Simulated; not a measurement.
# Ag7Na4, a composed functional: a self-consistent calculation at fixed positions

Program: an electronic-structure code (development build), plane waves with its own PAW datasets. The cell is a crystal's, with a point defect. It was generated, and needn't be a real material.

## Input

Lengths are in Å, energies in eV and positions fractional. Keys for the starting density, mixing and convergence are left out.

```yaml
crystal:
  lattice:
    - [-3.760754, 7.76028, 3.75278]
    - [3.976504, 0.104945, 3.758639]
    - [4.163768, 4.122806, -0.082318]
  atoms:
    - { symbol: Ag, position: [0.316152, 0.000213, 0.59817] }
    - { symbol: Ag, position: [0.794205, 0.437916, 0.622918] }
    - { symbol: Ag, position: [0.06386, 0.641469, 0.606465] }
    - { symbol: Ag, position: [0.55646, 0.182406, 0.663717] }
    - { symbol: Ag, position: [0.321973, 0.891495, 0.14923] }
    - { symbol: Ag, position: [0.829686, 0.399598, 0.116143] }
    - { symbol: Ag, position: [0.294714, 0.418737, 0.659833] }
    - { symbol: Na, position: [0.955951, 0.915157, 0.069171] }
    - { symbol: Na, position: [0.526246, 0.426657, 0.052476] }
    - { symbol: Na, position: [0.136764, 0.392719, 0.203958] }
    - { symbol: Na, position: [0.616242, 0.904649, 0.234639] }
kpoints:
  mp_grid: { grid: [2, 4, 4], shift: [0.0, 0.0, 0.5] }
magnetization:
  spin_polarized: false
scf:
  occupations: { method: fermi_dirac, width: 0.0767 }
  lower_state_search: "off"
hamiltonian:
  pseudopotentials: { kind: paw }
  xc: { exchange: { pbe: 0.6, b88: 0.4 }, correlation: pbe }
basis:
  ecutwfc: 420
```

## Result

- Free energy: -59132.9766 eV per cell, -5375.7251 eV per atom (its zero depends on the PAW datasets)
- Energy extrapolated to zero smearing: -59132.9408 eV per cell
- Valence electrons: 169
- k-points at the start of the run: 16
- Spin: not polarised

Electrons near each atom are the smooth valence density's integral over a sphere (radii in Å: Ag 1.40, Na 1.40). The spheres may overlap, only waves up to 11 Å⁻¹ are summed, and the values aren't ionic charges.

| Atom | Electrons |
|---|---|
| Ag 1 | 18.13 |
| Ag 2 | 18.11 |
| Ag 3 | 18.14 |
| Ag 4 | 18.16 |
| Ag 5 | 18.12 |
| Ag 6 | 18.02 |
| Ag 7 | 18.23 |
| Na 8 | 8.32 |
| Na 9 | 8.34 |
| Na 10 | 8.30 |
| Na 11 | 8.33 |

Long-wave Fourier components of the smooth valence density, as its integral over the cell times exp(-iG·r), in electrons:

| h k l | d, Å | Re | Im |
|---|---|---|---|
| 1 0 0 | 8.841 | -7.87 | -14.7 |
| 1 0 1 | 4.905 | 11.1 | 7.75 |
| 0 1 1 | 4.865 | 23.5 | -11.4 |
| 0 0 1 | 4.705 | -15.2 | 13.1 |
| 0 1 0 | 4.593 | -16.5 | -15.3 |
| 1 1 1 | 4.574 | -11.7 | -21.7 |
| 1 -1 0 | 4.426 | -46.5 | -38.6 |
| 2 0 0 | 4.421 | -19.0 | 18.6 |
| 1 -1 -1 | 4.007 | -7.99 | 14.6 |
| 2 0 1 | 3.966 | 11.5 | 8.20 |
| 1 1 0 | 3.797 | -9.83 | -4.08 |
| 1 0 -1 | 3.667 | -5.05 | 20.1 |
| 2 1 1 | 3.559 | -10.5 | 9.29 |
| 2 -1 0 | 3.530 | 7.54 | -4.87 |

This state isn't known to be the ground state.
